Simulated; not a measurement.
# NdPd2, PBE: a self-consistent calculation at fixed positions

Program: an electronic-structure code (development build), plane waves with its own PAW datasets. The cell is a known structure type with other elements put in, then strained and with its atoms displaced. It was generated, and needn't be a real material.

## Input

Lengths are in Å, energies in eV and positions fractional. Keys for the starting density, mixing and convergence are left out.

```yaml
crystal:
  lattice:
    - [0.079546, 4.267358, -0.046382]
    - [4.056406, 0.079546, 0.029201]
    - [2.03228, 2.230149, -4.987327]
  atoms:
    - { symbol: Nd, position: [0.96984, 0.016383, 0.014122] }
    - { symbol: Pd, position: [0.77223, 0.263755, 0.516469] }
    - { symbol: Pd, position: [0.225983, 0.731706, 0.512959] }
kpoints:
  mp_grid: { grid: [5, 5, 4], shift: [0.5, 0.0, 0.0] }
magnetization:
  spin_polarized: false
scf:
  occupations: { method: fermi_dirac }
  lower_state_search: "off"
hamiltonian:
  pseudopotentials: { kind: paw }
  xc: pbe
basis:
  ecutwfc: 420
```

## Result

- Free energy: -21275.6639 eV per cell, -7091.8880 eV per atom (its zero depends on the PAW datasets)
- Energy extrapolated to zero smearing: -21275.2891 eV per cell
- Valence electrons: 50
- k-points at the start of the run: 51
- Spin: not polarised

Electrons near each atom are the smooth valence density's integral over a sphere (radii in Å: Nd 1.40, Pd 1.40). The spheres may overlap, only waves up to 11 Å⁻¹ are summed, and the values aren't ionic charges.

| Atom | Electrons |
|---|---|
| Nd 1 | 11.40 |
| Pd 2 | 17.09 |
| Pd 3 | 17.09 |

Long-wave Fourier components of the smooth valence density, as its integral over the cell times exp(-iG·r), in electrons:

| h k l | d, Å | Re | Im |
|---|---|---|---|
| 0 0 1 | 4.977 | -20.4 | 1.94 |
| 1 0 1 | 3.952 | 4.27 | 1.24 |
| 1 0 0 | 3.888 | 12.3 | 1.62 |
| 0 1 0 | 3.774 | 5.50 | -0.89 |
| 0 1 1 | 3.735 | 11.0 | -1.80 |
| 1 1 1 | 2.996 | -15.8 | 1.62 |
| 1 -1 0 | 2.883 | -16.4 | 2.04 |
| 1 0 2 | 2.648 | 8.93 | -0.56 |
| 1 0 -1 | 2.591 | 2.43 | 1.20 |
| 0 1 -1 | 2.587 | 7.16 | 0.12 |
| 1 1 2 | 2.572 | 24.6 | -3.69 |
| 1 1 0 | 2.562 | 24.8 | 0.85 |
| 0 1 2 | 2.549 | 2.62 | -1.03 |
| 1 -1 1 | 2.523 | 24.8 | -0.94 |

This state isn't known to be the ground state.
